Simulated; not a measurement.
# SnThNi, PBE: a self-consistent calculation at fixed positions

Program: an electronic-structure code (development build), plane waves with its own PAW datasets. The cell is disordered. It was generated, and needn't be a real material.

## Input

Lengths are in Å, energies in eV and positions fractional. Keys for the starting density, mixing and convergence are left out.

```yaml
crystal:
  lattice:
    - [5.129535, 0.272857, 0.105933]
    - [-0.353952, 3.999943, -0.128506]
    - [-0.191801, -0.365221, 3.824346]
  atoms:
    - { symbol: Sn, position: [0.776946, 0.194691, 0.954108] }
    - { symbol: Th, position: [0.066181, 0.749544, 0.430397] }
    - { symbol: Ni, position: [0.305388, 0.297586, 0.90828] }
kpoints:
  mp_grid: { grid: [4, 5, 5], shift: [0.5, 0.5, 0.0] }
magnetization:
  spin_polarized: false
scf:
  occupations: { method: gaussian, width: 0.0825 }
  lower_state_search: "off"
hamiltonian:
  pseudopotentials: { kind: paw }
  xc: pbe
basis:
  ecutwfc: 420
```

## Result

- Free energy: -25097.3404 eV per cell, -8365.7801 eV per atom (its zero depends on the PAW datasets)
- Energy extrapolated to zero smearing: -25097.3357 eV per cell
- Valence electrons: 44
- k-points at the start of the run: 50
- Spin: not polarised

Electrons near each atom are the smooth valence density's integral over a sphere (radii in Å: Sn 1.40, Th 1.40, Ni 1.38). The spheres may overlap, only waves up to 11 Å⁻¹ are summed, and the values aren't ionic charges.

| Atom | Electrons |
|---|---|
| Sn 1 | 12.47 |
| Th 2 | 8.58 |
| Ni 3 | 17.57 |

Long-wave Fourier components of the smooth valence density, as its integral over the cell times exp(-iG·r), in electrons:

| h k l | d, Å | Re | Im |
|---|---|---|---|
| 1 0 0 | 5.131 | 3.58 | -7.20 |
| 0 1 0 | 3.984 | -1.08 | -18.0 |
| 0 0 1 | 3.815 | 16.9 | 8.60 |
| 1 -1 0 | 3.210 | 4.83 | -0.33 |
| 1 0 -1 | 3.120 | -10.1 | 2.30 |
| 1 1 0 | 3.087 | -1.19 | 13.5 |
| 1 0 1 | 3.006 | -1.63 | -5.26 |
| 0 1 -1 | 2.943 | -11.3 | -19.9 |
| 0 1 1 | 2.600 | 8.72 | -20.1 |
| 2 0 0 | 2.565 | -14.3 | 8.31 |
| 1 1 -1 | 2.553 | 0.67 | 9.23 |
| 1 -1 1 | 2.552 | 3.94 | 10.5 |
| 1 -1 -1 | 2.370 | 6.82 | -1.01 |
| 1 1 1 | 2.271 | -6.07 | 1.67 |

This state isn't known to be the ground state.
